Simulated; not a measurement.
# CrCl6Mg, PBEsol: a self-consistent calculation at fixed positions

Program: an electronic-structure code (development build), plane waves with its own PAW datasets. The cell is a known structure type with other elements put in, at an estimated volume. It was generated, and needn't be a real material.

## Input

Lengths are in Å, energies in eV and positions fractional. Keys for the starting density, mixing and convergence are left out.

```yaml
crystal:
  lattice:
    - [6.391274, 0.0, 0.0]
    - [-3.195637, 5.535011, 0.0]
    - [0.0, -3.690003, 5.499935]
  atoms:
    - { symbol: Cr, position: [0.0, 0.0, 0.0] }
    - { symbol: Cl, position: [0.245, 0.9, 0.76] }
    - { symbol: Cl, position: [0.86, 0.105, 0.76] }
    - { symbol: Cl, position: [0.655, 0.515, 0.76] }
    - { symbol: Cl, position: [0.755, 0.1, 0.24] }
    - { symbol: Cl, position: [0.14, 0.895, 0.24] }
    - { symbol: Cl, position: [0.345, 0.485, 0.24] }
    - { symbol: Mg, position: [0.5, 0.0, 0.5] }
kpoints:
  mp_grid: { grid: [4, 4, 4], shift: [0.0, 0.0, 0.5] }
magnetization:
  spin_polarized: true
  magnetic_field: -17.74
scf:
  occupations: { method: fermi_dirac, width: 0.0104 }
hamiltonian:
  pseudopotentials: { kind: paw }
  xc: pbesol
basis:
  ecutwfc: 420
```

## Result

- Free energy: -11634.8838 eV per cell, -1454.3605 eV per atom (its zero depends on the PAW datasets)
- Energy extrapolated to zero smearing: -11634.8824 eV per cell
- Valence electrons: 66
- k-points at the start of the run: 32 (the crystal's symmetry wasn't imposed)
- Spin: collinear
- Total spin moment of the cell: about -2.0 μB

Electrons near each atom are the smooth valence density's integral over a sphere (radii in Å: Cr 1.40, Cl 1.28, Mg 1.40). The spheres may overlap, only waves up to 11 Å⁻¹ are summed, and the values aren't ionic charges. The spin moments are the program's own, from other spheres that don't overlap.

| Atom | Electrons | Spin moment, μB |
|---|---|---|
| Cr 1 | 13.40 | -2.07 |
| Cl 2 | 6.20 | 0.05 |
| Cl 3 | 6.20 | 0.05 |
| Cl 4 | 6.20 | 0.05 |
| Cl 5 | 6.20 | 0.05 |
| Cl 6 | 6.20 | 0.05 |
| Cl 7 | 6.20 | 0.05 |
| Mg 8 | 9.08 | 0.00 |

Long-wave Fourier components of the smooth valence density, as its integral over the cell times exp(-iG·r), in electrons:

| h k l | d, Å | Re | Im |
|---|---|---|---|
| 0 0 1 | 5.500 | 5.57 | 0.00 |
| 0 1 -1 | 5.248 | 4.54 | 0.00 |
| 1 0 0 | 5.248 | 4.54 | 0.00 |
| 1 -1 0 | 5.248 | 4.54 | 0.00 |
| 0 1 0 | 4.596 | 25.6 | 0.00 |
| 1 0 -1 | 4.596 | 25.6 | 0.00 |
| 1 -1 1 | 4.596 | 25.6 | 0.00 |
| 1 0 1 | 3.308 | 12.3 | 0.00 |
| 1 -1 -1 | 3.308 | 12.3 | 0.00 |
| 0 1 -2 | 3.308 | 12.3 | 0.00 |
| 1 1 -1 | 3.196 | 6.84 | 0.00 |
| 1 -2 1 | 3.196 | 6.84 | 0.00 |
| 2 -1 0 | 3.196 | 6.84 | 0.00 |
| 0 1 1 | 2.834 | 1.80 | 0.00 |

This state isn't known to be the ground state.
